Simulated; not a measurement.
# KF, PBE: a self-consistent calculation at fixed positions

Program: an electronic-structure code (development build), plane waves with its own PAW datasets. The cell is strained, with displaced atoms. It was generated, and needn't be a real material.

## Input

Lengths are in Å, energies in eV and positions fractional. Keys for the starting density, mixing and convergence are left out.

```yaml
crystal:
  lattice:
    - [-0.011046, 2.731208, 2.72838]
    - [2.726947, -0.00441, 2.721745]
    - [2.737858, 2.735483, -0.015321]
  atoms:
    - { symbol: K, position: [0.00511, 0.976371, 0.01758] }
    - { symbol: F, position: [0.474088, 0.517294, 0.583532] }
kpoints:
  mp_grid: { grid: [6, 6, 6], shift: [0.0, 0.0, 0.0] }
magnetization:
  spin_polarized: false
scf:
  occupations: { method: fermi_dirac, width: 0.0123 }
  lower_state_search: "off"
hamiltonian:
  pseudopotentials: { kind: paw }
  xc: pbe
basis:
  ecutwfc: 420
```

## Result

- Free energy: -2348.7394 eV per cell, -1174.3697 eV per atom (its zero depends on the PAW datasets)
- Energy extrapolated to zero smearing: -2348.7394 eV per cell
- Valence electrons: 16
- k-points at the start of the run: 112
- Spin: not polarised

Electrons near each atom are the smooth valence density's integral over a sphere (radii in Å: K 1.40, F 0.96). The spheres may overlap, only waves up to 11 Å⁻¹ are summed, and the values aren't ionic charges.

| Atom | Electrons |
|---|---|
| K 1 | 7.87 |
| F 2 | 6.68 |

Long-wave Fourier components of the smooth valence density, as its integral over the cell times exp(-iG·r), in electrons:

| h k l | d, Å | Re | Im |
|---|---|---|---|
| 0 0 1 | 3.170 | 0.31 | 2.29 |
| 1 0 0 | 3.164 | -0.36 | -1.10 |
| 0 1 0 | 3.154 | -0.46 | 1.40 |
| 1 1 1 | 3.147 | 0.18 | 2.63 |
| 0 1 1 | 2.738 | 8.92 | -2.97 |
| 1 0 1 | 2.736 | 9.55 | -2.54 |
| 1 1 0 | 2.733 | 9.89 | 0.82 |
| 1 0 -1 | 1.942 | 5.72 | 2.66 |
| 0 1 -1 | 1.936 | 6.15 | 2.25 |
| 1 -1 0 | 1.935 | 6.38 | 0.54 |
| 1 1 2 | 1.935 | 4.81 | -3.50 |
| 2 1 1 | 1.930 | 6.36 | -1.23 |
| 1 2 1 | 1.926 | 5.87 | -1.67 |
| 0 1 2 | 1.655 | 0.66 | 2.68 |

This state isn't known to be the ground state.
